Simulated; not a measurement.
# Se4Cu2O10, a composed functional: a self-consistent calculation at fixed positions

Program: an electronic-structure code (development build), plane waves with its own PAW datasets. The cell matches entry 2211417 of the Crystallography Open Database, at 1.038 times its volume per atom.

## Input

Lengths are in Å, energies in eV and positions fractional. Keys for the starting density, mixing and convergence are left out.

```yaml
crystal:
  lattice:
    - [0.0, 4.930866, 0.0]
    - [6.270986, -2.465433, 0.0]
    - [3.025063, 0.0, -7.505024]
  atoms:
    - { symbol: Se, position: [0.2044, 0.2798, 0.17017] }
    - { symbol: Se, position: [0.9246, 0.7202, 0.32983] }
    - { symbol: Se, position: [0.7956, 0.7202, 0.82983] }
    - { symbol: Se, position: [0.0754, 0.2798, 0.67017] }
    - { symbol: Cu, position: [0.5, 0.0, 0.5] }
    - { symbol: Cu, position: [0.5, 0.0, 0.0] }
    - { symbol: O, position: [0.882, 0.0, 0.25] }
    - { symbol: O, position: [0.118, 0.0, 0.75] }
    - { symbol: O, position: [0.4009, 0.2512, 0.3407] }
    - { symbol: O, position: [0.1497, 0.7488, 0.1593] }
    - { symbol: O, position: [0.5991, 0.7488, 0.6593] }
    - { symbol: O, position: [0.8503, 0.2512, 0.8407] }
    - { symbol: O, position: [0.3987, 0.2524, 0.0126] }
    - { symbol: O, position: [0.1463, 0.7476, 0.4874] }
    - { symbol: O, position: [0.6013, 0.7476, 0.9874] }
    - { symbol: O, position: [0.8537, 0.2524, 0.5126] }
kpoints:
  mp_grid: { grid: [4, 3, 3], shift: [0.0, 0.0, 0.0] }
magnetization:
  spin_polarized: false
scf:
  occupations: { method: fermi_dirac }
  lower_state_search: "off"
hamiltonian:
  pseudopotentials: { kind: paw }
  xc: { exchange: { b88: 0.7, pbe: 0.3 }, correlation: vwn5 }
basis:
  ecutwfc: 420
```

## Result

- Free energy: -41136.9402 eV per cell, -2571.0588 eV per atom (its zero depends on the PAW datasets)
- Energy extrapolated to zero smearing: -41136.8645 eV per cell
- Valence electrons: 162
- k-points at the start of the run: 19
- Spin: not polarised

Electrons near each atom are the smooth valence density's integral over a sphere (radii in Å: Se 1.40, Cu 1.40, O 0.95). The spheres may overlap, only waves up to 11 Å⁻¹ are summed, and the values aren't ionic charges.

| Atom | Electrons |
|---|---|
| Se 1 | 16.37 |
| Se 2 | 16.37 |
| Se 3 | 16.37 |
| Se 4 | 16.37 |
| Cu 5 | 18.78 |
| Cu 6 | 18.78 |
| O 7 | 5.73 |
| O 8 | 5.73 |
| O 9 | 5.78 |
| O 10 | 5.78 |
| O 11 | 5.78 |
| O 12 | 5.78 |
| O 13 | 5.77 |
| O 14 | 5.77 |
| O 15 | 5.77 |
| O 16 | 5.77 |

Long-wave Fourier components of the smooth valence density, as its integral over the cell times exp(-iG·r), in electrons:

| h k l | d, Å | Re | Im |
|---|---|---|---|
| 0 1 0 | 5.816 | 34.9 | 0.00 |
| 1 0 0 | 4.540 | 0.47 | 0.00 |
| 1 -1 0 | 4.540 | 0.47 | 0.00 |
| 1 0 1 | 4.163 | -31.2 | 0.00 |
| 1 -1 -1 | 4.163 | 31.2 | 0.00 |
| 0 1 2 | 3.883 | 1.55 | 0.00 |
| 0 0 2 | 3.752 | 7.34 | 0.00 |
| 1 0 -1 | 3.655 | 3.08 | 0.00 |
| 1 -1 1 | 3.655 | -3.08 | 0.00 |
| 1 1 1 | 3.167 | 21.8 | 0.00 |
| 1 -2 -1 | 3.167 | -21.8 | 0.00 |
| 1 0 2 | 3.125 | -78.2 | 0.00 |
| 1 -1 -2 | 3.125 | -78.2 | 0.00 |
| 1 1 0 | 3.048 | -53.2 | 0.00 |

This state isn't known to be the ground state.
